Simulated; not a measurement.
# K3Bi3Cl3, PBE: a self-consistent calculation at fixed positions

Program: an electronic-structure code (development build), plane waves with its own PAW datasets. The cell is a known structure type with other elements put in, then strained and with its atoms displaced. It was generated, and needn't be a real material.

## Input

Lengths are in Å, energies in eV and positions fractional. Keys for the starting density, mixing and convergence are left out.

```yaml
crystal:
  lattice:
    - [4.710852, 7.216473, 0.045765]
    - [-4.090618, 6.85838, -0.13892]
    - [0.109444, -0.031872, 5.086211]
  atoms:
    - { symbol: K, position: [0.425851, 0.578767, 0.012723] }
    - { symbol: K, position: [0.59089, 0.990708, 0.984939] }
    - { symbol: K, position: [0.00321, 0.417065, 0.995224] }
    - { symbol: Bi, position: [0.005955, 0.997585, 0.98678] }
    - { symbol: Cl, position: [0.244608, 0.995963, 0.500516] }
    - { symbol: Cl, position: [0.004219, 0.763653, 0.490082] }
    - { symbol: Cl, position: [0.75716, 0.245667, 0.508724] }
    - { symbol: Bi, position: [0.660908, 0.671313, 0.488188] }
    - { symbol: Bi, position: [0.332848, 0.332499, 0.500144] }
kpoints:
  mp_grid: { grid: [3, 3, 4], shift: [0.0, 0.0, 0.5] }
magnetization:
  spin_polarized: false
scf:
  occupations: { method: fermi_dirac }
  lower_state_search: "off"
hamiltonian:
  pseudopotentials: { kind: paw }
  xc: pbe
basis:
  ecutwfc: 420
```

## Result

- Free energy: -45044.1298 eV per cell, -5004.9033 eV per atom (its zero depends on the PAW datasets)
- Energy extrapolated to zero smearing: -45043.9625 eV per cell
- Valence electrons: 93
- k-points at the start of the run: 18
- Spin: not polarised

Electrons near each atom are the smooth valence density's integral over a sphere (radii in Å: K 1.40, Bi 1.40, Cl 1.28). The spheres may overlap, only waves up to 11 Å⁻¹ are summed, and the values aren't ionic charges.

| Atom | Electrons |
|---|---|
| K 1 | 7.85 |
| K 2 | 7.84 |
| K 3 | 7.83 |
| Bi 4 | 12.62 |
| Cl 5 | 6.09 |
| Cl 6 | 6.09 |
| Cl 7 | 6.09 |
| Bi 8 | 12.75 |
| Bi 9 | 12.74 |

Long-wave Fourier components of the smooth valence density, as its integral over the cell times exp(-iG·r), in electrons:

| h k l | d, Å | Re | Im |
|---|---|---|---|
| 1 0 0 | 7.740 | 0.49 | -0.36 |
| 0 1 0 | 7.169 | 1.37 | 0.77 |
| 1 1 0 | 7.018 | 1.34 | -0.66 |
| 0 0 1 | 5.082 | -7.34 | 0.40 |
| 1 -1 0 | 4.386 | 20.5 | 2.81 |
| 1 0 1 | 4.307 | 11.2 | 1.55 |
| 2 1 0 | 4.282 | 19.4 | -1.86 |
| 0 1 -1 | 4.234 | 8.66 | -1.96 |
| 1 0 -1 | 4.192 | 11.2 | -0.70 |
| 1 1 -1 | 4.147 | 10.7 | -0.47 |
| 1 1 1 | 4.086 | 9.48 | 0.06 |
| 0 1 1 | 4.064 | 11.5 | 2.22 |
| 1 2 0 | 3.990 | 18.6 | 2.31 |
| 2 0 0 | 3.870 | 7.90 | -2.15 |

This state isn't known to be the ground state.
